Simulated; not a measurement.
# F8Li4Cs4, a composed functional: a self-consistent calculation at fixed positions

Program: an electronic-structure code (development build), plane waves with its own PAW datasets. The cell is disordered. It was generated, and needn't be a real material.

## Input

Lengths are in Å, energies in eV and positions fractional. Keys for the starting density, mixing and convergence are left out.

```yaml
crystal:
  lattice:
    - [6.661997, -0.876019, 0.824121]
    - [-0.990681, 6.219104, -0.255422]
    - [-0.122531, -1.615768, 7.426619]
  atoms:
    - { symbol: F, position: [0.956203, 0.90089, 0.358221] }
    - { symbol: F, position: [0.02263, 0.069572, 0.044921] }
    - { symbol: Li, position: [0.843648, 0.33311, 0.101814] }
    - { symbol: Li, position: [0.98432, 0.145581, 0.809784] }
    - { symbol: Li, position: [0.36028, 0.81928, 0.482916] }
    - { symbol: Li, position: [0.373722, 0.188927, 0.69289] }
    - { symbol: Cs, position: [0.168226, 0.685377, 0.885402] }
    - { symbol: Cs, position: [0.822984, 0.307562, 0.511011] }
    - { symbol: Cs, position: [0.644725, 0.732232, 0.127374] }
    - { symbol: Cs, position: [0.325303, 0.187161, 0.282839] }
    - { symbol: F, position: [0.596895, 0.08085, 0.002181] }
    - { symbol: F, position: [0.679596, 0.117378, 0.801666] }
    - { symbol: F, position: [0.068629, 0.85432, 0.512871] }
    - { symbol: F, position: [0.152549, 0.372807, 0.078714] }
    - { symbol: F, position: [0.518111, 0.888641, 0.708205] }
    - { symbol: F, position: [0.557965, 0.671863, 0.560452] }
kpoints:
  mp_grid: { grid: [3, 3, 3], shift: [0.5, 0.5, 0.0] }
magnetization:
  spin_polarized: false
scf:
  occupations: { method: fermi_dirac, width: 0.055 }
  lower_state_search: "off"
hamiltonian:
  pseudopotentials: { kind: paw }
  xc:
    exchange: { pbe: { weight: 1.0, kappa: 1.028, mu: 0.1539 } }
    correlation: pbesol
basis:
  ecutwfc: 420
```

## Result

- Free energy: -29717.7011 eV per cell, -1857.3563 eV per atom (its zero depends on the PAW datasets)
- Energy extrapolated to zero smearing: -29717.6767 eV per cell
- Valence electrons: 104
- k-points at the start of the run: 14
- Spin: not polarised

Electrons near each atom are the smooth valence density's integral over a sphere (radii in Å: F 0.96, Li 1.40, Cs 1.40). The spheres may overlap, only waves up to 11 Å⁻¹ are summed, and the values aren't ionic charges.

| Atom | Electrons |
|---|---|
| F 1 | 6.73 |
| F 2 | 6.72 |
| Li 3 | 2.82 |
| Li 4 | 2.83 |
| Li 5 | 2.94 |
| Li 6 | 2.38 |
| Cs 7 | 6.74 |
| Cs 8 | 6.71 |
| Cs 9 | 6.72 |
| Cs 10 | 6.74 |
| F 11 | 6.77 |
| F 12 | 6.81 |
| F 13 | 6.69 |
| F 14 | 6.71 |
| F 15 | 6.78 |
| F 16 | 6.69 |

Long-wave Fourier components of the smooth valence density, as its integral over the cell times exp(-iG·r), in electrons:

| h k l | d, Å | Re | Im |
|---|---|---|---|
| 0 0 1 | 7.351 | 3.75 | 1.51 |
| 1 0 0 | 6.471 | 1.60 | 3.71 |
| 0 1 0 | 5.888 | 22.8 | 0.30 |
| 0 1 -1 | 5.187 | 5.24 | -18.3 |
| 1 -1 0 | 5.078 | -2.05 | 11.0 |
| 1 0 1 | 5.020 | -2.47 | -13.3 |
| 1 -1 1 | 4.745 | -13.2 | -8.19 |
| 1 0 -1 | 4.709 | 7.12 | 10.4 |
| 0 1 1 | 4.169 | -2.40 | -11.3 |
| 1 1 0 | 3.873 | 2.81 | 0.39 |
| 1 -1 -1 | 3.775 | 0.70 | 32.9 |
| 0 0 2 | 3.675 | 14.1 | -7.65 |
| 1 1 -1 | 3.588 | -9.58 | 5.40 |
| 0 1 -2 | 3.482 | -2.76 | -3.81 |

This state isn't known to be the ground state.
